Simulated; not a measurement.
# YV2O8K3, PBEsol +U: a self-consistent calculation at fixed positions

Program: an electronic-structure code (development build), plane waves with its own PAW datasets. The cell is disordered. It was generated, and needn't be a real material.

## Input

Lengths are in Å, energies in eV and positions fractional. Keys for the starting density, mixing and convergence are left out.

```yaml
crystal:
  lattice:
    - [6.277501, 0.057194, 0.609694]
    - [0.71195, 4.927801, 0.022684]
    - [-0.51053, 0.482939, 7.414427]
  atoms:
    - { symbol: "Y", position: [0.404672, 0.166819, 0.62442] }
    - { symbol: V, position: [0.837897, 0.134316, 0.239405] }
    - { symbol: V, position: [0.123171, 0.658424, 0.483468] }
    - { symbol: O, position: [0.079251, 0.155254, 0.452721] }
    - { symbol: O, position: [0.57357, 0.802098, 0.841326] }
    - { symbol: O, position: [0.284831, 0.96173, 0.320584] }
    - { symbol: O, position: [0.185706, 0.778624, 0.058653] }
    - { symbol: O, position: [0.366939, 0.405587, 0.322101] }
    - { symbol: O, position: [0.435129, 0.648942, 0.147218] }
    - { symbol: O, position: [0.655465, 0.296431, 0.989739] }
    - { symbol: O, position: [0.394785, 0.588883, 0.788617] }
    - { symbol: K, position: [0.244808, 0.270683, 0.032907] }
    - { symbol: K, position: [0.653648, 0.649543, 0.431578] }
    - { symbol: K, position: [0.904768, 0.0338, 0.762527] }
kpoints:
  mp_grid: { grid: [3, 4, 3], shift: [0.5, 0.0, 0.5] }
magnetization:
  spin_polarized: false
scf:
  occupations: { method: fermi_dirac }
  lower_state_search: "off"
hamiltonian:
  pseudopotentials: { kind: paw }
  xc: pbesol
  hubbard:
    projectors: all-electron-ortho-atomic
    sites: [{ species: V, l: d, u_eff: 2.0 }]
basis:
  ecutwfc: 420
```

## Result

- Free energy: -18575.3370 eV per cell, -1326.8098 eV per atom (its zero depends on the PAW datasets)
- Energy extrapolated to zero smearing: -18575.1789 eV per cell
- Valence electrons: 112
- k-points at the start of the run: 19
- Spin: not polarised

Electrons near each atom are the smooth valence density's integral over a sphere (radii in Å: Y 1.40, V 1.40, O 0.95, K 1.40). The spheres may overlap, only waves up to 11 Å⁻¹ are summed, and the values aren't ionic charges.

| Atom | Electrons |
|---|---|
| Y 1 | 8.80 |
| V 2 | 11.57 |
| V 3 | 11.76 |
| O 4 | 5.48 |
| O 5 | 5.35 |
| O 6 | 5.39 |
| O 7 | 5.35 |
| O 8 | 5.45 |
| O 9 | 5.24 |
| O 10 | 5.37 |
| O 11 | 5.37 |
| K 12 | 8.00 |
| K 13 | 8.00 |
| K 14 | 7.93 |

Eigenvalues of the Hubbard occupation matrices (for one spin):

- V 2 3d: 0.04 0.16 0.23 0.44 0.92
- V 3 3d: 0.09 0.16 0.22 0.64 0.76

Long-wave Fourier components of the smooth valence density, as its integral over the cell times exp(-iG·r), in electrons:

| h k l | d, Å | Re | Im |
|---|---|---|---|
| 0 0 1 | 7.433 | -7.62 | -11.4 |
| 1 0 0 | 6.233 | -6.70 | -16.3 |
| 0 1 0 | 4.914 | 4.06 | -2.41 |
| 1 0 1 | 4.824 | -11.7 | -0.79 |
| 1 0 -1 | 4.730 | -5.11 | 11.0 |
| 0 1 1 | 4.207 | -3.42 | -3.27 |
| 1 1 0 | 4.176 | 19.9 | 3.67 |
| 0 1 -1 | 3.999 | 4.99 | -6.84 |
| 1 1 1 | 3.739 | 4.84 | -11.1 |
| 0 0 2 | 3.717 | 2.63 | 7.35 |
| 1 -1 0 | 3.604 | 7.44 | 12.2 |
| 1 1 -1 | 3.551 | 13.5 | 8.12 |
| 1 -1 -1 | 3.281 | -2.52 | 3.85 |
| 1 0 2 | 3.221 | 0.58 | -12.8 |

This state isn't known to be the ground state.
